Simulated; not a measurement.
# F6Ru2, PBE with spin-orbit coupling: a self-consistent calculation at fixed positions

Program: an electronic-structure code (development build), plane waves with its own PAW datasets. The cell is a known structure type with other elements put in, then strained and with its atoms displaced. It was generated, and needn't be a real material.

## Input

Lengths are in Å, energies in eV and positions fractional. Keys for the starting density, mixing and convergence are left out.

```yaml
crystal:
  lattice:
    - [2.434826, -1.713852, -4.172726]
    - [0.044479, 2.784686, -4.084496]
    - [3.105722, 1.623476, 4.052473]
  atoms:
    - { symbol: F, position: [0.944132, 0.537047, 0.746441] }
    - { symbol: F, position: [0.228068, 0.935441, 0.744266] }
    - { symbol: F, position: [0.60476, 0.236854, 0.741003] }
    - { symbol: F, position: [0.130807, 0.416246, 0.239079] }
    - { symbol: F, position: [0.715156, 0.100361, 0.236632] }
    - { symbol: F, position: [0.40963, 0.756903, 0.239129] }
    - { symbol: Ru, position: [0.019727, 0.99376, 0.996162], spin: 2, spin_axis: [0.57969, 0.30302, 0.7564] }
    - { symbol: Ru, position: [0.512735, 0.519187, 0.522155], spin: 2, spin_axis: [0.57969, 0.30302, 0.7564] }
kpoints:
  mp_grid: { grid: [4, 5, 4], shift: [0.0, 0.5, 0.5] }
magnetization:
  noncollinear: true
  spin_orbit: true
scf:
  occupations: { method: methfessel_paxton, width: 0.1495 }
hamiltonian:
  pseudopotentials: { kind: paw_fr }
  xc: pbe
basis:
  ecutwfc: 420
```

## Result

- Free energy: -16605.9419 eV per cell, -2075.7427 eV per atom (its zero depends on the PAW datasets)
- Energy extrapolated to zero smearing: -16605.9437 eV per cell
- Valence electrons: 74
- k-points at the start of the run: 80
- Spin: spinor wavefunctions
- Total spin moment of the cell: about (1.8, 0.6, 0.3) μB

Electrons near each atom are the smooth valence density's integral over a sphere (radii in Å: F 0.96, Ru 1.40). The spheres may overlap, only waves up to 11 Å⁻¹ are summed, and the values aren't ionic charges. The spin moments are the program's own, under a smooth weight round each atom that overlaps its neighbours', so an atom can show some of a neighbour's spin and they needn't add up to the total.

| Atom | Electrons | Spin moment (x, y, z), μB |
|---|---|---|
| F 1 | 6.66 | 0.08, 0.03, 0.02 |
| F 2 | 6.72 | 0.14, 0.04, 0.02 |
| F 3 | 6.71 | 0.11, 0.04, 0.02 |
| F 4 | 6.68 | 0.10, 0.03, 0.02 |
| F 5 | 6.66 | 0.09, 0.03, 0.01 |
| F 6 | 6.71 | 0.12, 0.04, 0.02 |
| Ru 7 | 15.10 | 0.61, 0.20, 0.12 |
| Ru 8 | 15.19 | 0.69, 0.22, 0.11 |

Long-wave Fourier components of the smooth valence density, as its integral over the cell times exp(-iG·r), in electrons:

| h k l | d, Å | Re | Im |
|---|---|---|---|
| 0 0 1 | 4.588 | 0.80 | 2.00 |
| 1 0 0 | 4.287 | -0.61 | -2.54 |
| 0 1 0 | 4.118 | 0.15 | -1.01 |
| 1 1 -1 | 4.105 | -3.11 | -1.16 |
| 1 1 0 | 3.717 | 21.9 | -1.85 |
| 1 0 -1 | 3.703 | 23.4 | -5.01 |
| 0 1 -1 | 3.653 | 20.2 | 0.26 |
| 1 0 1 | 2.764 | 16.0 | 0.56 |
| 0 1 1 | 2.692 | 18.3 | -1.37 |
| 1 1 -2 | 2.660 | 16.3 | -1.16 |
| 2 1 -1 | 2.560 | 1.09 | -0.74 |
| 1 -1 0 | 2.545 | -0.19 | -0.03 |
| 1 2 -1 | 2.471 | 4.67 | -1.15 |
| 1 1 1 | 2.354 | 2.50 | 2.73 |

This state isn't known to be the ground state.
